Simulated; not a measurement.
# Sb2Na6, PBE: a self-consistent calculation at fixed positions

Program: an electronic-structure code (development build), plane waves with its own PAW datasets. The cell matches entry 1010292 of the Crystallography Open Database, at 0.978 times its volume per atom.

## Input

Lengths are in Å, energies in eV and positions fractional. Keys for the starting density, mixing and convergence are left out.

```yaml
crystal:
  lattice:
    - [5.316173, 0.0, 0.0]
    - [-2.658087, 4.603945, 0.0]
    - [0.0, 0.0, 9.427149]
  atoms:
    - { symbol: Sb, position: [0.3333, 0.6667, 0.25] }
    - { symbol: Sb, position: [0.6666, 0.3333, 0.75] }
    - { symbol: Na, position: [0.0, 0.0, 0.25] }
    - { symbol: Na, position: [0.0, 0.0, 0.75] }
    - { symbol: Na, position: [0.3333, 0.6667, 0.583] }
    - { symbol: Na, position: [0.6666, 0.3333, 0.083] }
    - { symbol: Na, position: [0.3333, 0.6667, 0.917] }
    - { symbol: Na, position: [0.6667, 0.3334, 0.417] }
kpoints:
  mp_grid: { grid: [4, 4, 2], shift: [0.0, 0.0, 0.5] }
magnetization:
  spin_polarized: false
scf:
  occupations: { method: methfessel_paxton, width: 0.2004 }
  lower_state_search: "off"
hamiltonian:
  pseudopotentials: { kind: paw }
  xc: pbe
basis:
  ecutwfc: 420
```

## Result

- Free energy: -21890.9742 eV per cell, -2736.3718 eV per atom (its zero depends on the PAW datasets)
- Energy extrapolated to zero smearing: -21890.9743 eV per cell
- Valence electrons: 84
- k-points at the start of the run: 16
- Spin: not polarised

Electrons near each atom are the smooth valence density's integral over a sphere (radii in Å: Sb 1.40, Na 1.40). The spheres may overlap, only waves up to 11 Å⁻¹ are summed, and the values aren't ionic charges.

| Atom | Electrons |
|---|---|
| Sb 1 | 13.15 |
| Sb 2 | 13.15 |
| Na 3 | 8.31 |
| Na 4 | 8.31 |
| Na 5 | 8.25 |
| Na 6 | 8.25 |
| Na 7 | 8.25 |
| Na 8 | 8.25 |

Long-wave Fourier components of the smooth valence density, as its integral over the cell times exp(-iG·r), in electrons:

| h k l | d, Å | Re | Im |
|---|---|---|---|
| 0 0 2 | 4.714 | -24.0 | 0.00 |
| 0 1 0 | 4.604 | -11.9 | 0.00 |
| 1 -1 0 | 4.604 | -11.9 | -0.01 |
| 1 0 0 | 4.604 | -11.9 | -0.01 |
| 0 1 1 | 4.137 | 6.66 | 0.00 |
| 0 1 -1 | 4.137 | -6.65 | 0.00 |
| 1 -1 1 | 4.137 | 6.65 | 0.00 |
| 1 -1 -1 | 4.137 | -6.65 | 0.00 |
| 1 0 1 | 4.137 | -6.65 | -0.01 |
| 1 0 -1 | 4.137 | 6.64 | 0.00 |
| 0 1 2 | 3.294 | -11.2 | 0.00 |
| 0 1 -2 | 3.294 | -11.2 | 0.00 |
| 1 -1 2 | 3.294 | -11.2 | 0.00 |
| 1 -1 -2 | 3.294 | -11.2 | 0.00 |

This state isn't known to be the ground state.
